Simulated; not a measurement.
# Se4Lu4Al3S3, r2SCAN: a self-consistent calculation at fixed positions

Program: an electronic-structure code (development build), plane waves with its own PAW datasets. The cell is a stack of two films. It was generated, and needn't be a real material.

## Input

Lengths are in Å, energies in eV and positions fractional. Keys for the starting density, mixing and convergence are left out.

```yaml
crystal:
  lattice:
    - [3.881408, -0.031586, -0.003207]
    - [1.968058, -3.384349, -0.085006]
    - [-0.018426, 0.553314, 22.099858]
  atoms:
    - { symbol: Se, position: [0.00753, 0.754819, 0.035514] }
    - { symbol: Se, position: [0.347022, 0.067713, 0.175017] }
    - { symbol: Se, position: [0.70037, 0.407811, 0.314948] }
    - { symbol: Se, position: [0.000929, 0.76399, 0.45347] }
    - { symbol: Lu, position: [0.692707, 0.385888, 0.104944] }
    - { symbol: Lu, position: [0.017756, 0.740361, 0.241935] }
    - { symbol: Lu, position: [0.345934, 0.068372, 0.381332] }
    - { symbol: Lu, position: [0.682434, 0.394848, 0.522312] }
    - { symbol: Al, position: [0.59327, 0.977352, 0.616288] }
    - { symbol: Al, position: [0.949839, 0.276349, 0.759174] }
    - { symbol: Al, position: [0.271486, 0.613753, 0.906492] }
    - { symbol: S, position: [0.94975, 0.274361, 0.649454] }
    - { symbol: S, position: [0.274497, 0.618702, 0.797397] }
    - { symbol: S, position: [0.608439, 0.935281, 0.943721] }
kpoints:
  mp_grid: { grid: [5, 5, 1], shift: [0.0, 0.5, 0.0] }
magnetization:
  spin_polarized: false
scf:
  occupations: { method: fermi_dirac }
  lower_state_search: "off"
hamiltonian:
  pseudopotentials: { kind: paw }
  xc: r2scan
basis:
  ecutwfc: 500
```

## Result

- Free energy: -85240.4279 eV per cell, -6088.6020 eV per atom (its zero depends on the PAW datasets)
- Energy extrapolated to zero smearing: -85240.3303 eV per cell
- Valence electrons: 191
- k-points at the start of the run: 13
- Spin: not polarised

Electrons near each atom are the smooth valence density's integral over a sphere (radii in Å: Se 1.40, Lu 1.40, Al 1.40, S 1.32). The spheres may overlap, only waves up to 11 Å⁻¹ are summed, and the values aren't ionic charges.

| Atom | Electrons |
|---|---|
| Se 1 | 15.33 |
| Se 2 | 15.49 |
| Se 3 | 15.48 |
| Se 4 | 15.44 |
| Lu 5 | 23.05 |
| Lu 6 | 23.10 |
| Lu 7 | 23.10 |
| Lu 8 | 23.00 |
| Al 9 | 2.29 |
| Al 10 | 2.09 |
| Al 11 | 2.09 |
| S 12 | 5.53 |
| S 13 | 5.47 |
| S 14 | 5.46 |

Long-wave Fourier components of the smooth valence density, as its integral over the cell times exp(-iG·r), in electrons:

| h k l | d, Å | Re | Im |
|---|---|---|---|
| 0 0 1 | 22.079 | -16.5 | -71.2 |
| 0 0 2 | 11.040 | 11.0 | -6.33 |
| 0 0 3 | 7.360 | -14.1 | -15.6 |
| 0 0 4 | 5.520 | 5.74 | -9.77 |
| 0 0 5 | 4.416 | -8.09 | -0.63 |
| 0 0 6 | 3.680 | -1.92 | -11.5 |
| 1 1 0 | 3.386 | 18.3 | 1.54 |
| 0 1 0 | 3.365 | -10.1 | -0.25 |
| 1 1 -1 | 3.360 | -3.68 | 9.32 |
| 0 1 -1 | 3.352 | -2.93 | 18.6 |
| 1 0 0 | 3.339 | 6.86 | 17.2 |
| 1 1 1 | 3.334 | 0.68 | 16.7 |
| 1 0 1 | 3.313 | 4.64 | -5.45 |
| 0 1 1 | 3.302 | 3.91 | 6.39 |

This state isn't known to be the ground state.
